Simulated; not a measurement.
# La2Co2GeC, r2SCAN0: a self-consistent calculation at fixed positions

Program: an electronic-structure code (development build), plane waves with its own PAW datasets. The cell is a known structure type with other elements put in, at an estimated volume. It was generated, and needn't be a real material.

## Input

Lengths are in Å, energies in eV and positions fractional. Keys for the starting density, mixing and convergence are left out.

```yaml
crystal:
  lattice:
    - [-2.120226, 3.099237, 4.60672]
    - [4.240453, 0.0, 0.0]
    - [2.120226, 3.099237, -4.60672]
  atoms:
    - { symbol: La, position: [0.18923, 0.68923, 0.81077] }
    - { symbol: La, position: [0.81077, 0.31077, 0.18923] }
    - { symbol: Co, position: [0.29332, 0.0, 0.29332] }
    - { symbol: Co, position: [0.70668, 0.0, 0.70668] }
    - { symbol: Ge, position: [0.5, 0.5, 0.5] }
    - { symbol: C, position: [0.0, 0.0, 0.0] }
kpoints:
  mp_grid: { grid: [2, 3, 2], shift: [0, 0, 0] }
magnetization:
  spin_polarized: false
scf:
  occupations: { method: fermi_dirac }
hamiltonian:
  pseudopotentials: { kind: paw }
  xc: r2scan0
basis:
  ecutwfc: 500
```

## Result

The hybrid ran on the mesh above. Its free energy and density were then corrected to a 4×5×4 mesh, by adding the change that an r2SCAN run showed between the two meshes.

- Free energy: -27340.4073 eV per cell, -4556.7346 eV per atom (its zero depends on the PAW datasets)
- Valence electrons: 74
- k-points at the start of the run: 6
- Spin: not polarised

Electrons near each atom are the smooth valence density's integral over a sphere (radii in Å: La 1.40, Co 1.39, Ge 1.40, C 1.06). The spheres may overlap, only waves up to 11 Å⁻¹ are summed, and the values aren't ionic charges.

| Atom | Electrons |
|---|---|
| La 1 | 8.11 |
| La 2 | 8.11 |
| Co 3 | 17.18 |
| Co 4 | 17.18 |
| Ge 5 | 13.07 |
| C 6 | 3.84 |

Long-wave Fourier components of the smooth valence density, as its integral over the cell times exp(-iG·r), in electrons:

| h k l | d, Å | Re | Im |
|---|---|---|---|
| 0 0 1 | 5.143 | -11.5 | 0.00 |
| 1 0 0 | 5.143 | -11.5 | 0.00 |
| 1 0 -1 | 4.607 | 35.2 | 0.00 |
| 1 -1 -1 | 3.852 | 16.0 | 0.00 |
| 0 1 0 | 3.852 | 16.0 | 0.00 |
| 0 1 1 | 3.500 | -4.00 | 0.00 |
| 1 -1 0 | 3.500 | -4.00 | 0.00 |
| 1 0 1 | 3.099 | -1.48 | 0.00 |
| 0 1 -1 | 2.787 | 9.91 | 0.00 |
| 1 -1 -2 | 2.787 | 9.89 | 0.00 |
| 2 -1 -1 | 2.787 | 9.89 | 0.00 |
| 1 1 0 | 2.787 | 9.91 | 0.00 |
| 1 0 -2 | 2.752 | -19.6 | 0.00 |
| 2 0 -1 | 2.752 | -19.6 | 0.00 |

This state isn't known to be the ground state.
